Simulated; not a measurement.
# Cl8SbI3, PBEsol: a self-consistent calculation at fixed positions

Program: an electronic-structure code (development build), plane waves with its own PAW datasets. The cell matches entry 7222890 of the Crystallography Open Database, at 0.988 times its volume per atom.

## Input

Lengths are in Å, energies in eV and positions fractional. Keys for the starting density, mixing and convergence are left out.

```yaml
crystal:
  lattice:
    - [6.999237, 0.0, 0.0]
    - [1.028241, 6.946457, 0.0]
    - [0.960002, 0.079066, 7.630932]
  atoms:
    - { symbol: Cl, position: [0.50023, 0.24321, 0.91687] }
    - { symbol: Cl, position: [0.49977, 0.75679, 0.08313] }
    - { symbol: Cl, position: [0.83411, 0.22296, 0.49312] }
    - { symbol: Cl, position: [0.16589, 0.77704, 0.50688] }
    - { symbol: Cl, position: [0.71984, 0.70372, 0.43366] }
    - { symbol: Cl, position: [0.28016, 0.29628, 0.56634] }
    - { symbol: Sb, position: [0.0, 0.5, 0.5] }
    - { symbol: I, position: [0.0, 0.0, 0.0] }
    - { symbol: I, position: [0.65577, 0.2333, 0.16952] }
    - { symbol: I, position: [0.34423, 0.7667, 0.83048] }
    - { symbol: Cl, position: [0.10925, 0.46646, 0.20112] }
    - { symbol: Cl, position: [0.89075, 0.53354, 0.79888] }
kpoints:
  mp_grid: { grid: [3, 3, 3], shift: [0.5, 0.0, 0.5] }
magnetization:
  spin_polarized: false
scf:
  occupations: { method: fermi_dirac }
  lower_state_search: "off"
hamiltonian:
  pseudopotentials: { kind: paw }
  xc: pbesol
basis:
  ecutwfc: 420
```

## Result

- Free energy: -37196.2264 eV per cell, -3099.6855 eV per atom (its zero depends on the PAW datasets)
- Energy extrapolated to zero smearing: -37196.2257 eV per cell
- Valence electrons: 122
- k-points at the start of the run: 14
- Spin: not polarised

Electrons near each atom are the smooth valence density's integral over a sphere (radii in Å: Cl 1.28, Sb 1.40, I 1.40). The spheres may overlap, only waves up to 11 Å⁻¹ are summed, and the values aren't ionic charges.

| Atom | Electrons |
|---|---|
| Cl 1 | 6.16 |
| Cl 2 | 6.16 |
| Cl 3 | 6.17 |
| Cl 4 | 6.17 |
| Cl 5 | 6.20 |
| Cl 6 | 6.20 |
| Sb 7 | 13.32 |
| I 8 | 14.98 |
| I 9 | 14.97 |
| I 10 | 14.97 |
| Cl 11 | 6.20 |
| Cl 12 | 6.20 |

Long-wave Fourier components of the smooth valence density, as the integral over the cell of the density times exp(-iG·r), in electrons:

| h k l | d, Å | Re | Im |
|---|---|---|---|
| 0 0 1 | 7.631 | 7.57 | 0.00 |
| 0 1 0 | 6.946 | -7.78 | 0.00 |
| 1 0 0 | 6.872 | 12.6 | 0.00 |
| 1 0 1 | 5.448 | 1.90 | 0.00 |
| 1 1 0 | 5.280 | 13.3 | 0.00 |
| 0 1 1 | 5.163 | 8.60 | 0.00 |
| 0 1 -1 | 5.110 | 42.0 | 0.00 |
| 1 0 -1 | 4.822 | -33.0 | 0.00 |
| 1 -1 0 | 4.567 | -25.5 | 0.00 |
| 1 1 1 | 4.565 | 41.7 | 0.00 |
| 1 1 -1 | 4.149 | 16.9 | 0.00 |
| 1 -1 1 | 4.054 | 10.3 | 0.00 |
| 0 0 2 | 3.816 | 21.7 | 0.00 |
| 1 -1 -1 | 3.797 | 7.33 | 0.00 |

This state isn't known to be the ground state.
